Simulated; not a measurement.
# Tm2Se2, PBE: a self-consistent calculation at fixed positions

Program: an electronic-structure code (development build), plane waves with its own PAW datasets. The cell is a known structure type with other elements put in, at an estimated volume. It was generated, and needn't be a real material.

## Input

Lengths are in Å, energies in eV and positions fractional. Keys for the starting density, mixing and convergence are left out.

```yaml
crystal:
  lattice:
    - [2.03117999, 3.51810262, 0.0]
    - [-2.03117999, 3.51810262, 0.0]
    - [0.0, 0.0, 6.65480925]
  atoms:
    - { symbol: Tm, position: [0.0, 0.0, 0.0] }
    - { symbol: Tm, position: [0.0, 0.0, 0.5] }
    - { symbol: Se, position: [0.33333, 0.33334, 0.25] }
    - { symbol: Se, position: [0.66666, 0.66667, 0.75] }
kpoints:
  mp_grid: { grid: [5, 5, 3], shift: [0.0, 0.0, 0.5] }
magnetization:
  spin_polarized: true
scf:
  occupations: { method: fermi_dirac, width: 0.1036 }
hamiltonian:
  pseudopotentials: { kind: paw }
  xc: pbe
basis:
  ecutwfc: 420
```

## Result

- Free energy: -36768.7257 eV per cell, -9192.1814 eV per atom (its zero depends on the PAW datasets)
- Energy extrapolated to zero smearing: -36768.5033 eV per cell
- Valence electrons: 78
- k-points at the start of the run: 10
- Spin: collinear
- Total spin moment of the cell: about 2.4 μB

Electrons near each atom are the smooth valence density's integral over a sphere (radii in Å: Tm 1.40, Se 1.40). The spheres may overlap, only waves up to 11 Å⁻¹ are summed, and the values aren't ionic charges. The spin moments are the program's own, from other spheres that don't overlap.

| Atom | Electrons | Spin moment, μB |
|---|---|---|
| Tm 1 | 20.87 | 1.22 |
| Tm 2 | 20.87 | 1.22 |
| Se 3 | 15.12 | 0.00 |
| Se 4 | 15.12 | 0.00 |

Long-wave Fourier components of the smooth valence density, as the integral over the cell of the density times exp(-iG·r), in electrons:

| h k l | d, Å | Re | Im |
|---|---|---|---|
| 1 1 0 | 3.518 | 22.3 | 0.00 |
| 0 1 0 | 3.518 | 22.3 | 0.00 |
| 1 0 0 | 3.518 | 22.3 | 0.00 |
| 0 0 2 | 3.327 | 9.94 | 0.00 |
| 0 1 1 | 3.110 | -19.4 | 0.00 |
| 0 1 -1 | 3.110 | 19.4 | 0.00 |
| 1 0 1 | 3.110 | -19.4 | 0.00 |
| 1 0 -1 | 3.110 | 19.4 | 0.00 |
| 1 1 1 | 3.110 | 19.4 | 0.00 |
| 1 1 -1 | 3.110 | -19.4 | 0.00 |
| 0 1 2 | 2.417 | 36.7 | 0.00 |
| 0 1 -2 | 2.417 | 36.7 | 0.00 |
| 1 0 2 | 2.417 | 36.7 | 0.00 |
| 1 0 -2 | 2.417 | 36.7 | 0.00 |

This state isn't known to be the ground state. An open f shell has many self-consistent states, and a run often ends in a higher one.
